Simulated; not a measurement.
# Fe8Pr4Ge8, PBE: a self-consistent calculation at fixed positions

Program: an electronic-structure code (development build), plane waves with its own PAW datasets. The cell is a slab in vacuum. It was generated, and needn't be a real material.

## Input

Lengths are in Å, energies in eV and positions fractional. Keys for the starting density, mixing and convergence are left out.

```yaml
crystal:
  lattice:
    - [4.014587, 0.0, 0.0]
    - [-1.840389, 5.812264, 0.0]
    - [0.0, 0.0, 26.398834]
  atoms:
    - { symbol: Fe, position: [0.855303, 0.709827, 0.126861] }
    - { symbol: Fe, position: [0.964208, 0.957854, 0.26002] }
    - { symbol: Fe, position: [0.155709, 0.203922, 0.411688] }
    - { symbol: Fe, position: [0.299617, 0.435948, 0.558244] }
    - { symbol: Fe, position: [0.319168, 0.594047, 0.061982] }
    - { symbol: Fe, position: [0.44865, 0.807254, 0.193728] }
    - { symbol: Fe, position: [0.54692, 0.057339, 0.339356] }
    - { symbol: Fe, position: [0.76234, 0.311764, 0.487765] }
    - { symbol: Pr, position: [0.962595, 0.966321, 0.016101] }
    - { symbol: Pr, position: [0.073064, 0.226364, 0.157784] }
    - { symbol: Pr, position: [0.268359, 0.506646, 0.303958] }
    - { symbol: Pr, position: [0.427825, 0.732852, 0.464689] }
    - { symbol: Ge, position: [0.700179, 0.351782, 0.056066] }
    - { symbol: Ge, position: [0.88331, 0.633283, 0.211349] }
    - { symbol: Ge, position: [0.974569, 0.878527, 0.360504] }
    - { symbol: Ge, position: [0.097327, 0.087555, 0.50228] }
    - { symbol: Ge, position: [0.423074, 0.89632, 0.108487] }
    - { symbol: Ge, position: [0.602366, 0.157853, 0.245442] }
    - { symbol: Ge, position: [0.688396, 0.402301, 0.397483] }
    - { symbol: Ge, position: [0.923068, 0.629073, 0.538204] }
kpoints:
  mp_grid: { grid: [5, 3, 1], shift: [0.5, 0.5, 0.0] }
magnetization:
  spin_polarized: false
scf:
  occupations: { method: fermi_dirac }
  lower_state_search: "off"
hamiltonian:
  pseudopotentials: { kind: paw }
  xc: pbe
basis:
  ecutwfc: 420
```

## Result

- Free energy: -97940.0558 eV per cell, -4897.0028 eV per atom (its zero depends on the PAW datasets)
- Energy extrapolated to zero smearing: -97938.8607 eV per cell
- Valence electrons: 292
- k-points at the start of the run: 8
- Spin: not polarised

Electrons near each atom are the smooth valence density's integral over a sphere (radii in Å: Fe 1.40, Pr 1.40, Ge 1.40). The spheres may overlap, only waves up to 11 Å⁻¹ are summed, and the values aren't ionic charges.

| Atom | Electrons |
|---|---|
| Fe 1 | 15.92 |
| Fe 2 | 15.88 |
| Fe 3 | 15.94 |
| Fe 4 | 15.54 |
| Fe 5 | 15.83 |
| Fe 6 | 16.03 |
| Fe 7 | 15.75 |
| Fe 8 | 15.88 |
| Pr 9 | 10.41 |
| Pr 10 | 10.42 |
| Pr 11 | 10.33 |
| Pr 12 | 10.45 |
| Ge 13 | 12.93 |
| Ge 14 | 13.45 |
| Ge 15 | 13.17 |
| Ge 16 | 13.16 |
| Ge 17 | 13.57 |
| Ge 18 | 13.29 |
| Ge 19 | 13.28 |
| Ge 20 | 13.29 |

Long-wave Fourier components of the smooth valence density, as its integral over the cell times exp(-iG·r), in electrons:

| h k l | d, Å | Re | Im |
|---|---|---|---|
| 0 0 1 | 26.399 | -39.3 | -149 |
| 0 0 2 | 13.199 | 34.0 | -25.2 |
| 0 0 3 | 8.800 | -37.1 | -25.3 |
| 0 0 4 | 6.600 | 18.8 | -26.6 |
| 0 1 0 | 5.812 | 4.24 | 4.36 |
| 0 1 1 | 5.676 | 21.6 | 10.8 |
| 0 1 -1 | 5.676 | -5.61 | 65.4 |
| 0 1 2 | 5.319 | 2.70 | 4.08 |
| 0 1 -2 | 5.319 | -71.6 | -46.8 |
| 0 0 5 | 5.280 | -10.5 | 0.10 |
| 0 1 3 | 4.850 | 10.2 | -9.20 |
| 0 1 -3 | 4.850 | 25.3 | -17.5 |
| 0 0 6 | 4.400 | -3.98 | -43.8 |
| 0 1 4 | 4.362 | 3.93 | 4.38 |

This state isn't known to be the ground state.
